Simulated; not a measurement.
# Nb2Br8, r2SCAN: a self-consistent calculation at fixed positions

Program: an electronic-structure code (development build), plane waves with its own PAW datasets. The cell is a slab in vacuum. It was generated, and needn't be a real material.

## Input

Lengths are in Å, energies in eV and positions fractional. Keys for the starting density, mixing and convergence are left out.

```yaml
crystal:
  lattice:
    - [7.564649, 0.0, 0.0]
    - [-1.900377, -6.582629, 0.0]
    - [0.0, 0.0, 20.57708185]
  atoms:
    - { symbol: Nb, position: [0.067868, 0.926716, 0.41308093] }
    - { symbol: Nb, position: [0.243633, 0.674555, 0.57829855] }
    - { symbol: Br, position: [0.883635, 0.16395, 0.41396298] }
    - { symbol: Br, position: [0.436771, 0.422286, 0.58691908] }
    - { symbol: Br, position: [0.804928, 0.636068, 0.43697469] }
    - { symbol: Br, position: [0.385799, 0.151811, 0.42386295] }
    - { symbol: Br, position: [0.554381, 0.97612, 0.55452846] }
    - { symbol: Br, position: [0.951052, 0.459288, 0.57723008] }
    - { symbol: Br, position: [0.069438, 0.948781, 0.5602391] }
    - { symbol: Br, position: [0.265044, 0.650809, 0.44024285] }
kpoints:
  mp_grid: { grid: [3, 3, 1], shift: [0.0, 0.5, 0.0] }
magnetization:
  spin_polarized: false
scf:
  occupations: { method: fermi_dirac }
  lower_state_search: "off"
hamiltonian:
  pseudopotentials: { kind: paw }
  xc: r2scan
efield:
  axis: 3
  dipole_correction: true
  amplitude: 0.021
basis:
  ecutwfc: 500
```

## Result

- Free energy: -31476.0151 eV per cell, -3147.6015 eV per atom (its zero depends on the PAW datasets)
- Energy extrapolated to zero smearing: -31475.9232 eV per cell
- Valence electrons: 82
- k-points at the start of the run: 5
- Spin: not polarised

Electrons near each atom are the smooth valence density's integral over a sphere (radii in Å: Nb 1.40, Br 1.40). The spheres may overlap, only waves up to 11 Å⁻¹ are summed, and the values aren't ionic charges.

| Atom | Electrons |
|---|---|
| Nb 1 | 11.10 |
| Nb 2 | 11.10 |
| Br 3 | 6.11 |
| Br 4 | 6.06 |
| Br 5 | 6.12 |
| Br 6 | 6.09 |
| Br 7 | 6.04 |
| Br 8 | 6.20 |
| Br 9 | 6.07 |
| Br 10 | 6.06 |

Long-wave Fourier components of the smooth valence density, as its integral over the cell times exp(-iG·r), in electrons:

| h k l | d, Å | Re | Im |
|---|---|---|---|
| 0 0 1 | 20.577 | -71.7 | -0.85 |
| 0 0 2 | 10.289 | 44.9 | 1.05 |
| 1 0 0 | 7.268 | 11.8 | -17.1 |
| 0 0 3 | 6.859 | -11.5 | -0.37 |
| 1 0 1 | 6.853 | -6.43 | 8.97 |
| 1 0 -1 | 6.853 | -13.6 | 20.7 |
| 0 1 0 | 6.583 | 4.52 | 12.4 |
| 0 1 1 | 6.270 | -6.19 | -20.2 |
| 0 1 -1 | 6.270 | -1.87 | -2.54 |
| 1 0 2 | 5.936 | -0.64 | 0.44 |
| 1 0 -2 | 5.936 | 11.4 | -18.5 |
| 1 -1 0 | 5.734 | -5.49 | -6.79 |
| 0 1 2 | 5.545 | 6.35 | 22.4 |
| 0 1 -2 | 5.545 | -0.82 | -5.26 |

This state isn't known to be the ground state.
